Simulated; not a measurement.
# O6CoReSr2, r2SCAN: a self-consistent calculation at fixed positions

Program: an electronic-structure code (development build), plane waves with its own PAW datasets. The cell is a slab in vacuum. It was generated, and needn't be a real material.

## Input

Lengths are in Å, energies in eV and positions fractional. Keys for the starting density, mixing and convergence are left out.

```yaml
crystal:
  lattice:
    - [5.509786, 0.0, 0.0]
    - [0.110578, 5.522705, 0.0]
    - [0.0, 0.0, 13.081659]
  atoms:
    - { symbol: O, position: [0.887577, 0.171363, 0.057475] }
    - { symbol: O, position: [0.627763, 0.396291, 0.237957] }
    - { symbol: O, position: [0.393986, 0.600897, 0.059672] }
    - { symbol: O, position: [0.100581, 0.899122, 0.194133] }
    - { symbol: Co, position: [0.332971, 0.633868, 0.216091] }
    - { symbol: Re, position: [0.869175, 0.149704, 0.221754] }
    - { symbol: Sr, position: [0.361104, 0.134094, 0.068828] }
    - { symbol: Sr, position: [0.862922, 0.645562, 0.071815] }
    - { symbol: O, position: [0.603028, 0.881499, 0.222498] }
    - { symbol: O, position: [0.090437, 0.364254, 0.220411] }
kpoints:
  mp_grid: { grid: [3, 3, 1], shift: [0.5, 0.0, 0.0] }
magnetization:
  spin_polarized: false
scf:
  occupations: { method: methfessel_paxton, width: 0.0349 }
  lower_state_search: "off"
hamiltonian:
  pseudopotentials: { kind: paw }
  xc: r2scan
basis:
  ecutwfc: 500
```

## Result

- Free energy: -26534.2870 eV per cell, -2653.4287 eV per atom (its zero depends on the PAW datasets)
- Energy extrapolated to zero smearing: -26534.2871 eV per cell
- Valence electrons: 88
- k-points at the start of the run: 5
- Spin: not polarised

Electrons near each atom are the smooth valence density's integral over a sphere (radii in Å: O 0.95, Co 1.39, Re 1.40, Sr 1.40). The spheres may overlap, only waves up to 11 Å⁻¹ are summed, and the values aren't ionic charges.

| Atom | Electrons |
|---|---|
| O 1 | 5.58 |
| O 2 | 5.66 |
| O 3 | 5.56 |
| O 4 | 5.78 |
| Co 5 | 16.64 |
| Re 6 | 14.46 |
| Sr 7 | 7.99 |
| Sr 8 | 8.01 |
| O 9 | 5.60 |
| O 10 | 5.86 |

Long-wave Fourier components of the smooth valence density, as its integral over the cell times exp(-iG·r), in electrons:

| h k l | d, Å | Re | Im |
|---|---|---|---|
| 0 0 1 | 13.082 | 38.8 | -66.2 |
| 0 0 2 | 6.541 | -28.1 | -40.0 |
| 0 1 0 | 5.523 | -4.05 | -0.04 |
| 1 0 0 | 5.509 | 1.23 | -3.17 |
| 0 1 1 | 5.088 | -0.25 | 3.49 |
| 0 1 -1 | 5.088 | -1.89 | -3.12 |
| 1 0 1 | 5.077 | -1.85 | -2.96 |
| 1 0 -1 | 5.077 | 3.97 | -1.02 |
| 0 0 3 | 4.361 | -17.2 | 15.1 |
| 0 1 2 | 4.220 | 4.38 | -1.18 |
| 0 1 -2 | 4.220 | 0.07 | -2.46 |
| 1 0 2 | 4.213 | -3.84 | 0.31 |
| 1 0 -2 | 4.213 | 3.54 | 4.16 |
| 1 1 0 | 3.940 | 21.9 | -2.62 |

This state isn't known to be the ground state.
